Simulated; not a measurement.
# KBi2, r2SCAN: a self-consistent calculation at fixed positions

Program: an electronic-structure code (development build), plane waves with its own PAW datasets. The cell is a crystal's, with a point defect. It was generated, and needn't be a real material.

## Input

Lengths are in Å, energies in eV and positions fractional. Keys for the starting density, mixing and convergence are left out.

```yaml
crystal:
  lattice:
    - [4.10274, 0.099004, -0.040113]
    - [-1.965631, 3.556321, 0.006414]
    - [-0.130774, -2.432788, 7.636619]
  atoms:
    - { symbol: K, position: [0.014454, 0.012747, 0.999794] }
    - { symbol: Bi, position: [0.234891, 0.480667, 0.710783] }
    - { symbol: Bi, position: [0.782053, 0.547481, 0.300934] }
kpoints:
  mp_grid: { grid: [5, 5, 3], shift: [0.0, 0.5, 0.5] }
magnetization:
  spin_polarized: false
scf:
  occupations: { method: fermi_dirac, width: 0.086 }
  lower_state_search: "off"
hamiltonian:
  pseudopotentials: { kind: paw }
  xc: r2scan
basis:
  ecutwfc: 500
```

## Result

- Free energy: -26362.9222 eV per cell, -8787.6407 eV per atom (its zero depends on the PAW datasets)
- Energy extrapolated to zero smearing: -26362.8843 eV per cell
- Valence electrons: 39
- k-points at the start of the run: 38
- Spin: not polarised

Electrons near each atom are the smooth valence density's integral over a sphere (radii in Å: K 1.40, Bi 1.40). The spheres may overlap, only waves up to 11 Å⁻¹ are summed, and the values aren't ionic charges.

| Atom | Electrons |
|---|---|
| K 1 | 7.94 |
| Bi 2 | 12.71 |
| Bi 3 | 12.69 |

Long-wave Fourier components of the smooth valence density, as the integral over the cell of the density times exp(-iG·r), in electrons:

| h k l | d, Å | Re | Im |
|---|---|---|---|
| 0 0 1 | 7.626 | 0.44 | 0.29 |
| 0 0 2 | 3.813 | -10.5 | 1.23 |
| 1 0 0 | 3.582 | 8.45 | -0.67 |
| 0 1 -1 | 3.563 | 7.05 | -0.53 |
| 1 0 -1 | 3.488 | -12.3 | -0.23 |
| 1 -1 0 | 3.458 | 6.71 | -0.02 |
| 0 1 0 | 3.429 | -11.8 | 1.10 |
| 1 -1 1 | 3.328 | -11.5 | -0.02 |
| 0 1 -2 | 3.058 | 20.1 | -0.64 |
| 1 0 1 | 3.042 | 19.5 | -1.76 |
| 1 -1 -1 | 2.998 | 19.7 | 1.01 |
| 1 0 -2 | 2.877 | 10.9 | -0.32 |
| 0 1 1 | 2.821 | 11.6 | -1.24 |
| 1 -1 2 | 2.759 | 11.5 | -0.30 |

This state isn't known to be the ground state.
